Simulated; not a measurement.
# Zr4Pd2Ca8, a composed functional: a self-consistent calculation at fixed positions

Program: an electronic-structure code (development build), plane waves with its own PAW datasets. The cell is a known structure type with other elements put in, at an estimated volume. It was generated, and needn't be a real material.

## Input

Lengths are in Å, energies in eV and positions fractional. Keys for the starting density, mixing and convergence are left out.

```yaml
crystal:
  lattice:
    - [0.0, 5.48997052, 5.48997052]
    - [5.48997052, 0.0, 5.48997052]
    - [5.48997052, 5.48997052, 0.0]
  atoms:
    - { symbol: Zr, position: [0.625, 0.625, 0.625] }
    - { symbol: Zr, position: [0.125, 0.625, 0.625] }
    - { symbol: Zr, position: [0.625, 0.625, 0.125] }
    - { symbol: Zr, position: [0.625, 0.125, 0.625] }
    - { symbol: Pd, position: [0.0, 0.0, 0.0] }
    - { symbol: Pd, position: [0.25, 0.25, 0.25] }
    - { symbol: Ca, position: [0.375, 0.375, 0.375] }
    - { symbol: Ca, position: [0.375, 0.875, 0.875] }
    - { symbol: Ca, position: [0.375, 0.375, 0.875] }
    - { symbol: Ca, position: [0.875, 0.375, 0.875] }
    - { symbol: Ca, position: [0.875, 0.375, 0.375] }
    - { symbol: Ca, position: [0.875, 0.875, 0.875] }
    - { symbol: Ca, position: [0.375, 0.875, 0.375] }
    - { symbol: Ca, position: [0.875, 0.875, 0.375] }
kpoints:
  mp_grid: { grid: [3, 3, 3], shift: [0.0, 0.0, 0.0] }
magnetization:
  spin_polarized: false
scf:
  occupations: { method: fermi_dirac }
  lower_state_search: "off"
hamiltonian:
  pseudopotentials: { kind: paw }
  xc: { exchange: r2scan, correlation: pbe }
basis:
  ecutwfc: 500
```

## Result

- Free energy: -45300.1435 eV per cell, -3235.7245 eV per atom (its zero depends on the PAW datasets)
- Energy extrapolated to zero smearing: -45299.8591 eV per cell
- Valence electrons: 164
- k-points at the start of the run: 4
- Spin: not polarised

Electrons near each atom are the smooth valence density's integral over a sphere (radii in Å: Zr 1.40, Pd 1.40, Ca 1.40). The spheres may overlap, only waves up to 11 Å⁻¹ are summed, and the values aren't ionic charges.

| Atom | Electrons |
|---|---|
| Zr 1 | 10.25 |
| Zr 2 | 10.25 |
| Zr 3 | 10.25 |
| Zr 4 | 10.25 |
| Pd 5 | 17.64 |
| Pd 6 | 17.64 |
| Ca 7 | 8.88 |
| Ca 8 | 8.88 |
| Ca 9 | 8.88 |
| Ca 10 | 8.88 |
| Ca 11 | 8.88 |
| Ca 12 | 8.88 |
| Ca 13 | 8.88 |
| Ca 14 | 8.88 |

Long-wave Fourier components of the smooth valence density, as its integral over the cell times exp(-iG·r), in electrons:

| h k l | d, Å | Re | Im |
|---|---|---|---|
| 0 0 1 | 6.339 | 2.03 | -2.03 |
| 0 1 0 | 6.339 | 2.03 | -2.03 |
| 1 0 0 | 6.339 | 2.03 | -2.03 |
| 1 1 1 | 6.339 | 2.03 | 2.03 |
| 0 1 -1 | 3.882 | 27.7 | 0.00 |
| 1 0 -1 | 3.882 | 27.7 | 0.00 |
| 1 1 2 | 3.882 | 27.7 | 0.00 |
| 1 2 1 | 3.882 | 27.7 | 0.00 |
| 1 -1 0 | 3.882 | 27.7 | 0.00 |
| 2 1 1 | 3.882 | 27.7 | 0.00 |
| 0 1 2 | 3.311 | 21.8 | 21.8 |
| 0 2 1 | 3.311 | 21.8 | 21.8 |
| 1 0 2 | 3.311 | 21.8 | 21.8 |
| 1 1 -1 | 3.311 | 21.8 | -21.8 |

This state isn't known to be the ground state.
